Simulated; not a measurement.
# Ag5Eu, LDA: a self-consistent calculation at fixed positions

Program: an electronic-structure code (development build), plane waves with its own PAW datasets. The cell is disordered. It was generated, and needn't be a real material.

## Input

Lengths are in Å, energies in eV and positions fractional. Keys for the starting density, mixing and convergence are left out.

```yaml
crystal:
  lattice:
    - [4.486735, -1.878019, -0.485746]
    - [3.328098, 3.599449, 0.320728]
    - [0.968622, 0.499266, 6.498373]
  atoms:
    - { symbol: Ag, position: [0.517394, 0.864857, 0.491095] }
    - { symbol: Ag, position: [0.063146, 0.729916, 0.692369] }
    - { symbol: Ag, position: [0.46743, 0.439012, 0.29621] }
    - { symbol: Ag, position: [0.745285, 0.430168, 0.929004] }
    - { symbol: Ag, position: [0.977131, 0.947382, 0.263995] }
    - { symbol: Eu, position: [0.370399, 0.061289, 0.907214] }
kpoints:
  mp_grid: { grid: [4, 4, 3], shift: [0.5, 0.0, 0.5] }
magnetization:
  spin_polarized: false
scf:
  occupations: { method: fermi_dirac, width: 0.0122 }
  lower_state_search: "off"
hamiltonian:
  pseudopotentials: { kind: paw }
  xc: lda
basis:
  ecutwfc: 420
```

## Result

- Free energy: -45847.9587 eV per cell, -7641.3265 eV per atom (its zero depends on the PAW datasets)
- Energy extrapolated to zero smearing: -45847.9261 eV per cell
- Valence electrons: 112
- k-points at the start of the run: 24
- Spin: not polarised

Electrons near each atom are the smooth valence density's integral over a sphere (radii in Å: Ag 1.40, Eu 1.40). The spheres may overlap, only waves up to 11 Å⁻¹ are summed, and the values aren't ionic charges.

| Atom | Electrons |
|---|---|
| Ag 1 | 18.09 |
| Ag 2 | 18.07 |
| Ag 3 | 18.01 |
| Ag 4 | 18.12 |
| Ag 5 | 18.05 |
| Eu 6 | 14.71 |

Long-wave Fourier components of the smooth valence density, as its integral over the cell times exp(-iG·r), in electrons:

| h k l | d, Å | Re | Im |
|---|---|---|---|
| 0 0 1 | 6.412 | -2.07 | -3.12 |
| 1 0 0 | 4.596 | -10.2 | 1.16 |
| 0 1 0 | 4.507 | 6.15 | 15.1 |
| 0 1 1 | 4.165 | -18.3 | -28.0 |
| 1 1 0 | 3.962 | 14.6 | 1.15 |
| 1 0 -1 | 3.868 | 2.67 | -0.92 |
| 1 0 1 | 3.616 | 8.23 | 15.0 |
| 1 1 1 | 3.605 | 10.7 | -35.8 |
| 0 1 -1 | 3.343 | -0.93 | -19.5 |
| 0 0 2 | 3.206 | -8.51 | 21.9 |
| 1 1 -1 | 3.176 | -5.98 | 8.50 |
| 0 1 2 | 2.953 | 20.2 | -7.85 |
| 1 -1 0 | 2.779 | 2.50 | -24.1 |
| 1 -1 -1 | 2.742 | -17.4 | 9.62 |

This state isn't known to be the ground state.
